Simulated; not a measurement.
# Cl2C4Si4, PBEsol: a self-consistent calculation at fixed positions

Program: an electronic-structure code (development build), plane waves with its own PAW datasets. The cell is a known structure type with other elements put in, at an estimated volume. It was generated, and needn't be a real material.

## Input

Lengths are in Å, energies in eV and positions fractional. Keys for the starting density, mixing and convergence are left out.

```yaml
crystal:
  lattice:
    - [5.859138, 0.0, 0.0]
    - [0.0, 5.859138, 0.0]
    - [0.0, 0.0, 4.174302]
  atoms:
    - { symbol: Cl, position: [0.0, 0.0, 0.0] }
    - { symbol: Cl, position: [0.5, 0.5, 0.0] }
    - { symbol: C, position: [0.16, 0.66, 0.5] }
    - { symbol: C, position: [0.34, 0.16, 0.5] }
    - { symbol: C, position: [0.84, 0.34, 0.5] }
    - { symbol: C, position: [0.66, 0.84, 0.5] }
    - { symbol: Si, position: [0.361, 0.861, 0.5] }
    - { symbol: Si, position: [0.139, 0.361, 0.5] }
    - { symbol: Si, position: [0.639, 0.139, 0.5] }
    - { symbol: Si, position: [0.861, 0.639, 0.5] }
kpoints:
  mp_grid: { grid: [3, 3, 4], shift: [0.0, 0.0, 0.0] }
magnetization:
  spin_polarized: false
scf:
  occupations: { method: gaussian, width: 0.2808 }
  lower_state_search: "off"
hamiltonian:
  pseudopotentials: { kind: paw }
  xc: pbesol
basis:
  ecutwfc: 420
```

## Result

- Free energy: -5588.0902 eV per cell, -558.8090 eV per atom (its zero depends on the PAW datasets)
- Energy extrapolated to zero smearing: -5587.9930 eV per cell
- Valence electrons: 46
- k-points at the start of the run: 9
- Spin: not polarised

Electrons near each atom are the smooth valence density's integral over a sphere (radii in Å: Cl 1.28, C 1.06, Si 1.40). The spheres may overlap, only waves up to 11 Å⁻¹ are summed, and the values aren't ionic charges.

| Atom | Electrons |
|---|---|
| Cl 1 | 6.13 |
| Cl 2 | 6.13 |
| C 3 | 4.32 |
| C 4 | 4.32 |
| C 5 | 4.32 |
| C 6 | 4.32 |
| Si 7 | 4.91 |
| Si 8 | 4.91 |
| Si 9 | 4.91 |
| Si 10 | 4.91 |

Long-wave Fourier components of the smooth valence density, as its integral over the cell times exp(-iG·r), in electrons:

| h k l | d, Å | Re | Im |
|---|---|---|---|
| 0 0 1 | 4.174 | -10.7 | 0.00 |
| 1 1 0 | 4.143 | 3.03 | 0.00 |
| 1 -1 0 | 4.143 | 3.03 | 0.00 |
| 1 1 1 | 2.941 | 11.3 | 0.00 |
| 1 1 -1 | 2.941 | 11.3 | 0.00 |
| 1 -1 1 | 2.941 | 11.3 | 0.00 |
| 1 -1 -1 | 2.941 | 11.3 | 0.00 |
| 0 2 0 | 2.930 | 2.17 | 0.00 |
| 2 0 0 | 2.930 | 2.17 | 0.00 |
| 1 2 0 | 2.620 | -4.91 | 0.00 |
| 1 -2 0 | 2.620 | 4.91 | 0.00 |
| 2 1 0 | 2.620 | 4.91 | 0.00 |
| 2 -1 0 | 2.620 | -4.91 | 0.00 |
| 0 2 1 | 2.398 | 7.99 | 0.00 |

This state isn't known to be the ground state.
